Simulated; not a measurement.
# Pb2W2O8, RPBE: a self-consistent calculation at fixed positions

Program: an electronic-structure code (development build), plane waves with its own PAW datasets. The cell matches entry 9009815 of the Crystallography Open Database, at 0.970 times its volume per atom.

## Input

Lengths are in Å, energies in eV and positions fractional. Keys for the starting density, mixing and convergence are left out.

```yaml
crystal:
  lattice:
    - [-2.70052907, 2.70052907, 5.93616052]
    - [2.70052907, -2.70052907, 5.93616052]
    - [2.70052907, 2.70052907, -5.93616052]
  atoms:
    - { symbol: Pb, position: [0.875, 0.625, 0.25] }
    - { symbol: Pb, position: [0.125, 0.375, 0.75] }
    - { symbol: W, position: [0.375, 0.125, 0.25] }
    - { symbol: W, position: [0.625, 0.875, 0.75] }
    - { symbol: O, position: [0.15252, 0.2735, 0.34106] }
    - { symbol: O, position: [0.7735, 0.93244, 0.12098] }
    - { symbol: O, position: [0.43244, 0.81146, 0.15894] }
    - { symbol: O, position: [0.31146, 0.65252, 0.37902] }
    - { symbol: O, position: [0.84748, 0.7265, 0.65894] }
    - { symbol: O, position: [0.2265, 0.06756, 0.87902] }
    - { symbol: O, position: [0.56756, 0.18854, 0.84106] }
    - { symbol: O, position: [0.68854, 0.34748, 0.62098] }
kpoints:
  mp_grid: { grid: [4, 4, 5], shift: [0.0, 0.0, 0.5] }
magnetization:
  spin_polarized: false
scf:
  occupations: { method: fermi_dirac }
  lower_state_search: "off"
hamiltonian:
  pseudopotentials: { kind: paw }
  xc: rpbe
basis:
  ecutwfc: 420
```

## Result

- Free energy: -49195.1198 eV per cell, -4099.5933 eV per atom (its zero depends on the PAW datasets)
- Energy extrapolated to zero smearing: -49195.1198 eV per cell
- Valence electrons: 104
- k-points at the start of the run: 42
- Spin: not polarised

Electrons near each atom are the smooth valence density's integral over a sphere (radii in Å: Pb 1.40, W 1.40, O 0.95). The spheres may overlap, only waves up to 11 Å⁻¹ are summed, and the values aren't ionic charges.

| Atom | Electrons |
|---|---|
| Pb 1 | 11.78 |
| Pb 2 | 11.78 |
| W 3 | 14.37 |
| W 4 | 14.37 |
| O 5 | 5.81 |
| O 6 | 5.81 |
| O 7 | 5.81 |
| O 8 | 5.81 |
| O 9 | 5.81 |
| O 10 | 5.81 |
| O 11 | 5.81 |
| O 12 | 5.81 |

Long-wave Fourier components of the smooth valence density, as its integral over the cell times exp(-iG·r), in electrons:

| h k l | d, Å | Re | Im |
|---|---|---|---|
| 0 1 0 | 4.916 | 5.97 | 0.00 |
| 0 1 -1 | 4.916 | 5.97 | 0.00 |
| 1 0 0 | 4.916 | -5.97 | 0.00 |
| 1 0 -1 | 4.916 | 5.97 | 0.00 |
| 0 2 -1 | 3.212 | 32.7 | 0.00 |
| 1 1 0 | 3.212 | -32.7 | 0.00 |
| 1 1 -2 | 3.212 | 32.7 | 0.00 |
| 2 0 -1 | 3.212 | -32.7 | 0.00 |
| 1 2 -2 | 3.192 | 6.63 | 0.00 |
| 1 2 -1 | 3.192 | -6.63 | 0.00 |
| 2 1 -2 | 3.192 | -6.63 | 0.00 |
| 2 1 -1 | 3.192 | -6.63 | 0.00 |
| 2 2 -2 | 2.968 | -11.7 | 0.00 |
| 1 -1 1 | 2.700 | -6.74 | 0.00 |

This state isn't known to be the ground state.
